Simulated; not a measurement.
# Se8Al4Li4, PBE: a self-consistent calculation at fixed positions

Program: an electronic-structure code (development build), plane waves with its own PAW datasets. The cell is a slab in vacuum. It was generated, and needn't be a real material.

## Input

Lengths are in Å, energies in eV and positions fractional. Keys for the starting density, mixing and convergence are left out.

```yaml
crystal:
  lattice:
    - [8.268284, 0.0, 0.0]
    - [-0.282596, -6.897135, 0.0]
    - [0.0, 0.0, 16.571494]
  atoms:
    - { symbol: Se, position: [0.08465, 0.08294, 0.322879] }
    - { symbol: Se, position: [0.874348, 0.939577, 0.128948] }
    - { symbol: Se, position: [0.621071, 0.43542, 0.132663] }
    - { symbol: Se, position: [0.360783, 0.564967, 0.316637] }
    - { symbol: Se, position: [0.135398, 0.392435, 0.117741] }
    - { symbol: Se, position: [0.838563, 0.605683, 0.309327] }
    - { symbol: Se, position: [0.621497, 0.097717, 0.319908] }
    - { symbol: Se, position: [0.366124, 0.897633, 0.117361] }
    - { symbol: Al, position: [0.134823, 0.046832, 0.078099] }
    - { symbol: Al, position: [0.868426, 0.935138, 0.268132] }
    - { symbol: Al, position: [0.636536, 0.43669, 0.265092] }
    - { symbol: Al, position: [0.35698, 0.557737, 0.070494] }
    - { symbol: Li, position: [0.618255, 0.075694, 0.07382] }
    - { symbol: Li, position: [0.363997, 0.899394, 0.264969] }
    - { symbol: Li, position: [0.123511, 0.446289, 0.257007] }
    - { symbol: Li, position: [0.881622, 0.572618, 0.076579] }
kpoints:
  mp_grid: { grid: [2, 3, 1], shift: [0.0, 0.5, 0.0] }
magnetization:
  spin_polarized: false
scf:
  occupations: { method: fermi_dirac }
  lower_state_search: "off"
hamiltonian:
  pseudopotentials: { kind: paw }
  xc: pbe
basis:
  ecutwfc: 420
```

## Result

- Free energy: -46730.7919 eV per cell, -2920.6745 eV per atom (its zero depends on the PAW datasets)
- Energy extrapolated to zero smearing: -46730.6461 eV per cell
- Valence electrons: 152
- k-points at the start of the run: 4
- Spin: not polarised

Electrons near each atom are the smooth valence density's integral over a sphere (radii in Å: Se 1.40, Al 1.40, Li 1.40). The spheres may overlap, only waves up to 11 Å⁻¹ are summed, and the values aren't ionic charges.

| Atom | Electrons |
|---|---|
| Se 1 | 15.02 |
| Se 2 | 15.19 |
| Se 3 | 15.19 |
| Se 4 | 14.93 |
| Se 5 | 15.18 |
| Se 6 | 15.25 |
| Se 7 | 14.97 |
| Se 8 | 15.14 |
| Al 9 | 2.09 |
| Al 10 | 2.46 |
| Al 11 | 2.58 |
| Al 12 | 2.05 |
| Li 13 | 2.62 |
| Li 14 | 2.74 |
| Li 15 | 2.89 |
| Li 16 | 2.59 |

Long-wave Fourier components of the smooth valence density, as its integral over the cell times exp(-iG·r), in electrons:

| h k l | d, Å | Re | Im |
|---|---|---|---|
| 0 0 1 | 16.572 | 27.8 | -119 |
| 0 0 2 | 8.286 | -43.7 | -21.4 |
| 1 0 0 | 8.261 | 0.25 | 2.12 |
| 1 0 1 | 7.394 | 3.56 | -3.46 |
| 1 0 -1 | 7.394 | -3.88 | -2.95 |
| 0 1 0 | 6.897 | -0.28 | -0.88 |
| 0 1 1 | 6.368 | -1.04 | 1.77 |
| 0 1 -1 | 6.368 | -0.24 | -0.37 |
| 1 0 2 | 5.850 | -2.95 | -5.59 |
| 1 0 -2 | 5.850 | 2.58 | -6.09 |
| 0 0 3 | 5.524 | 17.9 | -23.6 |
| 1 -1 0 | 5.404 | 7.35 | 5.35 |
| 0 1 2 | 5.301 | 3.85 | 0.20 |
| 0 1 -2 | 5.301 | 2.12 | -2.06 |

This state isn't known to be the ground state.
